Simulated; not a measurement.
# VO, r2SCAN: a self-consistent calculation at fixed positions

Program: an electronic-structure code (development build), plane waves with its own PAW datasets. The cell is a known structure type with other elements put in, then strained and with its atoms displaced. It was generated, and needn't be a real material.

## Input

Lengths are in Å, energies in eV and positions fractional. Keys for the starting density, mixing and convergence are left out.

```yaml
crystal:
  lattice:
    - [-0.029504, 2.043656, 2.04665]
    - [2.052023, -0.03649, 2.053635]
    - [2.031391, 2.030009, -0.015857]
  atoms:
    - { symbol: V, position: [0.023468, 0.034873, 0.912704] }
    - { symbol: O, position: [0.5219, 0.486896, 0.509877] }
kpoints:
  mp_grid: { grid: [7, 7, 7], shift: [0.5, 0.0, 0.0] }
magnetization:
  spin_polarized: true
scf:
  occupations: { method: gaussian, width: 0.1865 }
hamiltonian:
  pseudopotentials: { kind: paw }
  xc: r2scan
basis:
  ecutwfc: 500
```

## Result

- Free energy: -3486.3735 eV per cell, -1743.1868 eV per atom (its zero depends on the PAW datasets)
- Energy extrapolated to zero smearing: -3486.3584 eV per cell
- Valence electrons: 19
- k-points at the start of the run: 172
- Spin: collinear
- Total spin moment of the cell: about 2.4 μB

Electrons near each atom are the smooth valence density's integral over a sphere (radii in Å: V 1.40, O 0.95). The spheres may overlap, only waves up to 11 Å⁻¹ are summed, and the values aren't ionic charges. The spin moments are the program's own, from other spheres that don't overlap.

| Atom | Electrons | Spin moment, μB |
|---|---|---|
| V 1 | 13.17 | 1.65 |
| O 2 | 5.94 | 0.11 |

Long-wave Fourier components of the smooth valence density, as the integral over the cell of the density times exp(-iG·r), in electrons:

| h k l | d, Å | Re | Im |
|---|---|---|---|
| 0 1 0 | 2.399 | 3.14 | -1.87 |
| 1 0 0 | 2.388 | 3.25 | -0.52 |
| 0 0 1 | 2.367 | 2.21 | 3.91 |
| 1 1 1 | 2.343 | 3.13 | 1.70 |
| 1 1 0 | 2.058 | 8.79 | -2.32 |
| 0 1 1 | 2.056 | 8.87 | 2.01 |
| 1 0 1 | 2.054 | 8.65 | 1.71 |
| 1 -1 0 | 1.471 | 5.38 | -0.13 |
| 0 1 -1 | 1.462 | 4.32 | -2.24 |
| 1 0 -1 | 1.458 | 4.49 | -2.43 |
| 1 2 1 | 1.451 | 5.27 | -0.19 |
| 2 1 1 | 1.446 | 5.16 | -0.31 |
| 1 1 2 | 1.436 | 4.23 | 2.01 |
| 1 -1 1 | 1.251 | 0.99 | 1.76 |

This state isn't known to be the ground state.
